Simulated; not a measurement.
# Ru2As4, r2SCAN: a self-consistent calculation at fixed positions

Program: an electronic-structure code (development build), plane waves with its own PAW datasets. The cell is a slab in vacuum. It was generated, and needn't be a real material.

## Input

Lengths are in Å, energies in eV and positions fractional. Keys for the starting density, mixing and convergence are left out.

```yaml
crystal:
  lattice:
    - [6.143667, 0.0, 0.0]
    - [0.15652, 2.956592, 0.0]
    - [0.0, 0.0, 21.5335593]
  atoms:
    - { symbol: Ru, position: [0.011819, 0.983088, 0.43297782] }
    - { symbol: Ru, position: [0.506445, 0.521544, 0.55746379] }
    - { symbol: As, position: [0.373386, 0.014962, 0.48008023] }
    - { symbol: As, position: [0.645366, 0.994069, 0.3947327] }
    - { symbol: As, position: [0.145558, 0.522441, 0.6052673] }
    - { symbol: As, position: [0.844329, 0.546933, 0.51969746] }
kpoints:
  mp_grid: { grid: [3, 6, 1], shift: [0.5, 0.0, 0.0] }
magnetization:
  spin_polarized: false
scf:
  occupations: { method: fermi_dirac }
  lower_state_search: "off"
hamiltonian:
  pseudopotentials: { kind: paw }
  xc: r2scan
efield:
  axis: 3
  dipole_correction: true
basis:
  ecutwfc: 500
```

## Result

- Free energy: -31236.8683 eV per cell, -5206.1447 eV per atom (its zero depends on the PAW datasets)
- Energy extrapolated to zero smearing: -31236.7912 eV per cell
- Valence electrons: 92
- k-points at the start of the run: 10
- Spin: not polarised

Electrons near each atom are the smooth valence density's integral over a sphere (radii in Å: Ru 1.40, As 1.40). The spheres may overlap, only waves up to 11 Å⁻¹ are summed, and the values aren't ionic charges.

| Atom | Electrons |
|---|---|
| Ru 1 | 15.13 |
| Ru 2 | 15.50 |
| As 3 | 14.41 |
| As 4 | 13.99 |
| As 5 | 13.90 |
| As 6 | 14.29 |

Long-wave Fourier components of the smooth valence density, as its integral over the cell times exp(-iG·r), in electrons:

| h k l | d, Å | Re | Im |
|---|---|---|---|
| 0 0 1 | 21.534 | -82.1 | -0.90 |
| 0 0 2 | 10.767 | 56.7 | 1.34 |
| 0 0 3 | 7.178 | -25.9 | -1.07 |
| 1 0 0 | 6.135 | -1.91 | 1.06 |
| 1 0 1 | 5.900 | 12.0 | 0.49 |
| 1 0 -1 | 5.900 | -7.64 | -2.67 |
| 0 0 4 | 5.383 | 0.32 | 0.10 |
| 1 0 2 | 5.330 | -16.9 | 0.65 |
| 1 0 -2 | 5.330 | 11.0 | 1.70 |
| 1 0 3 | 4.664 | 13.5 | -5.17 |
| 1 0 -3 | 4.664 | -6.00 | 2.62 |
| 0 0 5 | 4.307 | 13.2 | 1.31 |
| 1 0 4 | 4.046 | -3.21 | 11.3 |
| 1 0 -4 | 4.046 | -5.46 | -8.63 |

This state isn't known to be the ground state.
